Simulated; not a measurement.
# Se2KCr, r2SCAN: a self-consistent calculation at fixed positions

Program: an electronic-structure code (development build), plane waves with its own PAW datasets. The cell is a known structure type with other elements put in, then strained and with its atoms displaced. It was generated, and needn't be a real material.

## Input

Lengths are in Å, energies in eV and positions fractional. Keys for the starting density, mixing and convergence are left out.

```yaml
crystal:
  lattice:
    - [3.949921, 0.075383, 0.062813]
    - [-1.909677, 3.249812, -0.059571]
    - [0.078932, -2.255068, 7.158322]
  atoms:
    - { symbol: Se, position: [0.280562, 0.558282, 0.829628] }
    - { symbol: Se, position: [0.715893, 0.465213, 0.1727] }
    - { symbol: K, position: [0.456302, 0.991142, 0.500805] }
    - { symbol: Cr, position: [0.020541, 0.008186, 7.5e-05] }
kpoints:
  mp_grid: { grid: [5, 6, 3], shift: [0.5, 0.5, 0.0] }
magnetization:
  spin_polarized: false
scf:
  occupations: { method: fermi_dirac }
  lower_state_search: "off"
hamiltonian:
  pseudopotentials: { kind: paw }
  xc: r2scan
basis:
  ecutwfc: 500
```

## Result

- Free energy: -15883.4231 eV per cell, -3970.8558 eV per atom (its zero depends on the PAW datasets)
- Energy extrapolated to zero smearing: -15883.3069 eV per cell
- Valence electrons: 55
- k-points at the start of the run: 45
- Spin: not polarised

Electrons near each atom are the smooth valence density's integral over a sphere (radii in Å: Se 1.40, K 1.40, Cr 1.40). The spheres may overlap, only waves up to 11 Å⁻¹ are summed, and the values aren't ionic charges.

| Atom | Electrons |
|---|---|
| Se 1 | 15.15 |
| Se 2 | 15.13 |
| K 3 | 7.88 |
| Cr 4 | 13.27 |

Long-wave Fourier components of the smooth valence density, as its integral over the cell times exp(-iG·r), in electrons:

| h k l | d, Å | Re | Im |
|---|---|---|---|
| 0 0 1 | 7.136 | 19.1 | -0.07 |
| 0 0 2 | 3.568 | 2.59 | 0.13 |
| 1 0 0 | 3.410 | -0.14 | -2.88 |
| 1 -1 0 | 3.268 | 2.50 | -2.13 |
| 1 0 -1 | 3.259 | -7.11 | -0.19 |
| 0 1 -1 | 3.256 | -0.15 | -0.53 |
| 1 -1 1 | 3.210 | -5.98 | -1.27 |
| 0 1 0 | 3.125 | -6.62 | 1.39 |
| 1 0 1 | 2.922 | 30.3 | 0.18 |
| 0 1 -2 | 2.823 | 29.8 | -1.09 |
| 1 -1 -1 | 2.778 | 30.6 | 1.94 |
| 1 -1 2 | 2.675 | -11.5 | -2.74 |
| 1 0 -2 | 2.658 | -9.89 | -2.74 |
| 0 1 1 | 2.583 | -9.72 | 0.47 |

This state isn't known to be the ground state.
